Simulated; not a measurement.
# IrTa3N, PBE: a self-consistent calculation at fixed positions

Program: an electronic-structure code (development build), plane waves with its own PAW datasets. The cell is a known structure type with other elements put in, then strained and with its atoms displaced. It was generated, and needn't be a real material.

## Input

Lengths are in Å, energies in eV and positions fractional. Keys for the starting density, mixing and convergence are left out.

```yaml
crystal:
  lattice:
    - [4.238723, -0.011133, 0.029624]
    - [-0.011133, 4.270763, 0.017388]
    - [0.029624, 0.017388, 4.168012]
  atoms:
    - { symbol: Ir, position: [0.007024, 0.994531, 0.000505] }
    - { symbol: Ta, position: [0.955097, 0.491458, 0.516653] }
    - { symbol: Ta, position: [0.510003, 0.020038, 0.518944] }
    - { symbol: Ta, position: [0.483041, 0.464609, 0.982852] }
    - { symbol: "N", position: [0.491961, 0.515575, 0.511129] }
kpoints:
  mp_grid: { grid: [4, 4, 4], shift: [0.5, 0.5, 0.5] }
magnetization:
  spin_polarized: false
scf:
  occupations: { method: fermi_dirac }
  lower_state_search: "off"
hamiltonian:
  pseudopotentials: { kind: paw }
  xc: pbe
basis:
  ecutwfc: 420
```

## Result

- Free energy: -42118.2663 eV per cell, -8423.6533 eV per atom (its zero depends on the PAW datasets)
- Energy extrapolated to zero smearing: -42118.2131 eV per cell
- Valence electrons: 61
- k-points at the start of the run: 32
- Spin: not polarised

Electrons near each atom are the smooth valence density's integral over a sphere (radii in Å: Ir 1.40, Ta 1.40, N 1.02). The spheres may overlap, only waves up to 11 Å⁻¹ are summed, and the values aren't ionic charges.

| Atom | Electrons |
|---|---|
| Ir 1 | 15.91 |
| Ta 2 | 11.52 |
| Ta 3 | 11.46 |
| Ta 4 | 11.57 |
| N 5 | 5.33 |

Long-wave Fourier components of the smooth valence density, as its integral over the cell times exp(-iG·r), in electrons:

| h k l | d, Å | Re | Im |
|---|---|---|---|
| 0 1 0 | 4.271 | 0.03 | -2.82 |
| 1 0 0 | 4.238 | -0.45 | 1.37 |
| 0 0 1 | 4.168 | -0.05 | 3.23 |
| 1 -1 0 | 3.016 | 6.81 | -3.02 |
| 1 1 0 | 3.000 | 6.88 | 0.94 |
| 0 1 1 | 2.995 | 7.21 | -1.14 |
| 1 0 1 | 2.993 | 6.81 | -4.34 |
| 0 1 -1 | 2.970 | 6.59 | 0.62 |
| 1 0 -1 | 2.951 | 7.07 | -2.09 |
| 1 1 1 | 2.454 | 19.0 | 1.99 |
| 1 -1 1 | 2.448 | 19.8 | -0.54 |
| 1 -1 -1 | 2.439 | 19.2 | 0.22 |
| 1 1 -1 | 2.417 | 18.8 | 2.67 |
| 0 2 0 | 2.135 | 19.8 | 1.09 |

This state isn't known to be the ground state.
